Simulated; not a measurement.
# Au2Sc, r2SCAN0: a self-consistent calculation at fixed positions

Program: an electronic-structure code (development build), plane waves with its own PAW datasets. The cell is a known structure type with other elements put in, at an estimated volume. It was generated, and needn't be a real material.

## Input

Lengths are in Å, energies in eV and positions fractional. Keys for the starting density, mixing and convergence are left out.

```yaml
crystal:
  lattice:
    - [0.0, 4.13434, 0.0]
    - [4.13434, 0.0, 0.0]
    - [2.06717, 2.06717, -4.917736]
  atoms:
    - { symbol: Au, position: [0.75, 0.25, 0.5] }
    - { symbol: Au, position: [0.25, 0.75, 0.5] }
    - { symbol: Sc, position: [0.0, 0.0, 0.0] }
kpoints:
  mp_grid: { grid: [3, 3, 3], shift: [0, 0, 0] }
magnetization:
  spin_polarized: false
scf:
  occupations: { method: fermi_dirac }
hamiltonian:
  pseudopotentials: { kind: paw }
  xc: r2scan0
basis:
  ecutwfc: 500
```

## Result

The hybrid ran on the mesh above. Its free energy and density were then corrected to a 5×5×4 mesh, by adding the change that an r2SCAN run showed between the two meshes.

- Free energy: -28460.5439 eV per cell, -9486.8480 eV per atom (its zero depends on the PAW datasets)
- Valence electrons: 49
- k-points at the start of the run: 6
- Spin: not polarised

Electrons near each atom are the smooth valence density's integral over a sphere (radii in Å: Au 1.40, Sc 1.40). The spheres may overlap, only waves up to 11 Å⁻¹ are summed, and the values aren't ionic charges.

| Atom | Electrons |
|---|---|
| Au 1 | 17.76 |
| Au 2 | 17.76 |
| Sc 3 | 9.02 |

Long-wave Fourier components of the smooth valence density, as its integral over the cell times exp(-iG·r), in electrons:

| h k l | d, Å | Re | Im |
|---|---|---|---|
| 0 0 1 | 4.918 | -23.1 | 0.00 |
| 0 1 0 | 3.811 | 7.21 | 0.00 |
| 0 1 1 | 3.811 | 7.21 | 0.00 |
| 1 0 0 | 3.811 | 7.21 | 0.00 |
| 1 0 1 | 3.811 | 7.21 | 0.00 |
| 1 1 1 | 2.923 | -16.9 | 0.00 |
| 1 -1 0 | 2.923 | -16.9 | 0.00 |
| 0 1 2 | 2.569 | 5.34 | 0.00 |
| 0 1 -1 | 2.569 | 5.34 | 0.00 |
| 1 0 2 | 2.569 | 5.34 | 0.00 |
| 1 0 -1 | 2.569 | 5.34 | 0.00 |
| 1 1 0 | 2.513 | 24.8 | 0.00 |
| 1 1 2 | 2.513 | 24.8 | 0.00 |
| 1 -1 1 | 2.513 | 24.8 | 0.00 |

This state isn't known to be the ground state.
